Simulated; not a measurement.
# Te2InO8RbZr, r2SCAN: a self-consistent calculation at fixed positions

Program: an electronic-structure code (development build), plane waves with its own PAW datasets. The cell is a crystal's, with a point defect. It was generated, and needn't be a real material.

## Input

Lengths are in Å, energies in eV and positions fractional. Keys for the starting density, mixing and convergence are left out.

```yaml
crystal:
  lattice:
    - [6.510761, -0.008337, 0.004436]
    - [-3.262601, 5.632457, -0.000766]
    - [0.005813, 0.002198, 8.528661]
  atoms:
    - { symbol: Te, position: [0.354142, 0.685207, 0.216398] }
    - { symbol: Te, position: [0.662528, 0.335867, 0.76662] }
    - { symbol: In, position: [0.95523, 0.948211, 0.018442] }
    - { symbol: O, position: [0.31702, 0.661644, 0.500184] }
    - { symbol: O, position: [0.696462, 0.3663, 0.526574] }
    - { symbol: Rb, position: [0.977928, 0.993219, 0.485028] }
    - { symbol: O, position: [0.141592, 0.292018, 0.173698] }
    - { symbol: O, position: [0.705401, 0.822038, 0.165331] }
    - { symbol: O, position: [0.202003, 0.846904, 0.178888] }
    - { symbol: O, position: [0.319946, 0.167384, 0.836593] }
    - { symbol: O, position: [0.840748, 0.70422, 0.824098] }
    - { symbol: O, position: [0.856633, 0.152709, 0.832687] }
    - { symbol: Zr, position: [0.370719, 0.759436, 0.80264] }
kpoints:
  mp_grid: { grid: [3, 3, 2], shift: [0.5, 0.5, 0.5] }
magnetization:
  spin_polarized: false
scf:
  occupations: { method: fermi_dirac }
  lower_state_search: "off"
hamiltonian:
  pseudopotentials: { kind: paw }
  xc: r2scan
basis:
  ecutwfc: 500
```

## Result

- Free energy: -31608.7168 eV per cell, -2431.4398 eV per atom (its zero depends on the PAW datasets)
- Energy extrapolated to zero smearing: -31608.5925 eV per cell
- Valence electrons: 114
- k-points at the start of the run: 9
- Spin: not polarised

Electrons near each atom are the smooth valence density's integral over a sphere (radii in Å: Te 1.40, In 1.40, O 0.95, Rb 1.40, Zr 1.40). The spheres may overlap, only waves up to 11 Å⁻¹ are summed, and the values aren't ionic charges.

| Atom | Electrons |
|---|---|
| Te 1 | 14.27 |
| Te 2 | 14.06 |
| In 3 | 11.52 |
| O 4 | 5.36 |
| O 5 | 5.44 |
| Rb 6 | 7.43 |
| O 7 | 5.46 |
| O 8 | 5.72 |
| O 9 | 5.71 |
| O 10 | 5.54 |
| O 11 | 5.56 |
| O 12 | 5.48 |
| Zr 13 | 9.45 |

Long-wave Fourier components of the smooth valence density, as its integral over the cell times exp(-iG·r), in electrons:

| h k l | d, Å | Re | Im |
|---|---|---|---|
| 0 0 1 | 8.529 | 16.7 | 8.67 |
| 1 -1 0 | 5.642 | 1.56 | 6.02 |
| 1 0 0 | 5.630 | -0.38 | -1.91 |
| 0 1 0 | 5.628 | 7.48 | 14.0 |
| 1 -1 1 | 4.708 | 33.0 | -4.36 |
| 1 -1 -1 | 4.704 | -13.1 | 9.33 |
| 1 0 1 | 4.702 | -15.5 | -7.05 |
| 0 1 1 | 4.699 | 33.5 | 2.65 |
| 0 1 -1 | 4.697 | -9.03 | 8.78 |
| 1 0 -1 | 4.695 | 28.6 | 5.03 |
| 0 0 2 | 4.264 | -19.9 | -0.24 |
| 1 -1 2 | 3.404 | 23.8 | -3.78 |
| 1 0 2 | 3.402 | 13.4 | 4.48 |
| 1 -1 -2 | 3.401 | 9.80 | -0.59 |

This state isn't known to be the ground state.
